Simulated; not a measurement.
# Pb2Bi2Cl2O4, a composed functional: a self-consistent calculation at fixed positions

Program: an electronic-structure code (development build), plane waves with its own PAW datasets. The cell is a slab in vacuum. It was generated, and needn't be a real material.

## Input

Lengths are in Å, energies in eV and positions fractional. Keys for the starting density, mixing and convergence are left out.

```yaml
crystal:
  lattice:
    - [6.857711, 0.0, 0.0]
    - [2.367817, 5.186658, 0.0]
    - [0.0, 0.0, 21.22118491]
  atoms:
    - { symbol: Pb, position: [0.776518, 0.614232, 0.40814544] }
    - { symbol: Pb, position: [0.204013, 0.391328, 0.53441168] }
    - { symbol: Bi, position: [0.180127, 0.931181, 0.4042564] }
    - { symbol: Bi, position: [0.813564, 0.111224, 0.53732773] }
    - { symbol: Cl, position: [0.491698, 0.268319, 0.40054314] }
    - { symbol: Cl, position: [0.495223, 0.731002, 0.53721249] }
    - { symbol: O, position: [0.007899, 0.751456, 0.46831036] }
    - { symbol: O, position: [0.99615, 0.252854, 0.59945686] }
    - { symbol: O, position: [0.98975, 0.265052, 0.46773196] }
    - { symbol: O, position: [0.968923, 0.774388, 0.59819285] }
kpoints:
  mp_grid: { grid: [3, 4, 1], shift: [0.5, 0.0, 0.0] }
magnetization:
  spin_polarized: false
scf:
  occupations: { method: fermi_dirac, width: 0.1267 }
  lower_state_search: "off"
hamiltonian:
  pseudopotentials: { kind: paw }
  xc: { exchange: rpw86, correlation: vwn5 }
efield:
  axis: 3
  dipole_correction: true
basis:
  ecutwfc: 420
```

## Result

- Free energy: -53889.4826 eV per cell, -5388.9483 eV per atom (its zero depends on the PAW datasets)
- Energy extrapolated to zero smearing: -53889.3167 eV per cell
- Valence electrons: 96
- k-points at the start of the run: 7
- Spin: not polarised

Electrons near each atom are the smooth valence density's integral over a sphere (radii in Å: Pb 1.40, Bi 1.40, Cl 1.28, O 0.95). The spheres may overlap, only waves up to 11 Å⁻¹ are summed, and the values aren't ionic charges.

| Atom | Electrons |
|---|---|
| Pb 1 | 11.82 |
| Pb 2 | 11.87 |
| Bi 3 | 12.63 |
| Bi 4 | 12.69 |
| Cl 5 | 6.18 |
| Cl 6 | 6.14 |
| O 7 | 5.62 |
| O 8 | 5.46 |
| O 9 | 5.68 |
| O 10 | 5.42 |

Long-wave Fourier components of the smooth valence density, as the integral over the cell of the density times exp(-iG·r), in electrons:

| h k l | d, Å | Re | Im |
|---|---|---|---|
| 0 0 1 | 21.221 | -85.2 | -7.17 |
| 0 0 2 | 10.611 | 57.3 | 9.87 |
| 0 0 3 | 7.074 | -23.5 | -6.37 |
| 1 0 0 | 6.238 | 25.8 | 1.31 |
| 1 0 1 | 5.985 | -24.3 | 3.20 |
| 1 0 -1 | 5.985 | -22.0 | -5.56 |
| 1 0 2 | 5.378 | 17.9 | -5.40 |
| 1 0 -2 | 5.378 | 14.4 | 6.96 |
| 0 0 4 | 5.305 | -4.33 | -1.61 |
| 0 1 0 | 5.187 | 1.72 | -2.34 |
| 1 1 0 | 5.185 | 2.95 | -2.83 |
| 0 1 1 | 5.038 | 3.93 | 2.46 |
| 0 1 -1 | 5.038 | -6.18 | 3.48 |
| 1 1 1 | 5.037 | -8.20 | 1.39 |

This state isn't known to be the ground state.
